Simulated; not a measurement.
# Sb3Ti2Cu, r2SCAN0: a self-consistent calculation at fixed positions

Program: an electronic-structure code (development build), plane waves with its own PAW datasets. The cell is a crystal's, with a point defect. It was generated, and needn't be a real material.

## Input

Lengths are in Å, energies in eV and positions fractional. Keys for the starting density, mixing and convergence are left out.

```yaml
crystal:
  lattice:
    - [3.825512, 0.043507, 0.023673]
    - [0.043507, 3.755893, -0.074442]
    - [0.052153, -0.164003, 8.363882]
  atoms:
    - { symbol: Sb, position: [0.092965, 0.525906, 0.377811] }
    - { symbol: Sb, position: [0.462444, 0.02652, 0.615472] }
    - { symbol: Sb, position: [0.963653, 0.570511, 0.74419] }
    - { symbol: Ti, position: [0.414523, 0.995979, 0.272605] }
    - { symbol: Ti, position: [0.512839, 0.471, 0.027763] }
    - { symbol: Cu, position: [0.004926, 0.02958, 0.006668] }
kpoints:
  mp_grid: { grid: [3, 3, 1], shift: [0, 0, 0] }
magnetization:
  spin_polarized: false
scf:
  occupations: { method: fermi_dirac }
hamiltonian:
  pseudopotentials: { kind: paw }
  xc: r2scan0
basis:
  ecutwfc: 500
```

## Result

The hybrid ran on the mesh above. Its free energy and density were then corrected to a 5×5×2 mesh, by adding the change that an r2SCAN run showed between the two meshes.

- Free energy: -31129.0378 eV per cell, -5188.1730 eV per atom (its zero depends on the PAW datasets)
- Valence electrons: 88
- k-points at the start of the run: 5
- Spin: not polarised

Electrons near each atom are the smooth valence density's integral over a sphere (radii in Å: Sb 1.40, Ti 1.40, Cu 1.40). The spheres may overlap, only waves up to 11 Å⁻¹ are summed, and the values aren't ionic charges.

| Atom | Electrons |
|---|---|
| Sb 1 | 13.44 |
| Sb 2 | 13.23 |
| Sb 3 | 13.26 |
| Ti 4 | 11.15 |
| Ti 5 | 10.66 |
| Cu 6 | 18.67 |

Long-wave Fourier components of the smooth valence density, as its integral over the cell times exp(-iG·r), in electrons:

| h k l | d, Å | Re | Im |
|---|---|---|---|
| 0 0 1 | 8.358 | 6.88 | -0.38 |
| 0 0 2 | 4.179 | 6.80 | -2.71 |
| 1 0 0 | 3.825 | 9.01 | -10.2 |
| 0 1 0 | 3.753 | 6.53 | 0.15 |
| 1 0 1 | 3.495 | 0.77 | 11.5 |
| 0 1 -1 | 3.475 | 8.70 | -1.53 |
| 1 0 -1 | 3.461 | 18.1 | 1.21 |
| 0 1 1 | 3.374 | 4.37 | -7.20 |
| 0 1 -2 | 2.849 | 12.7 | 5.26 |
| 1 0 2 | 2.840 | 8.49 | 15.5 |
| 1 0 -2 | 2.803 | 0.60 | -12.8 |
| 0 0 3 | 2.786 | 33.9 | -6.78 |
| 0 1 2 | 2.739 | 6.20 | -20.1 |
| 1 1 0 | 2.711 | -7.50 | 0.73 |

This state isn't known to be the ground state.
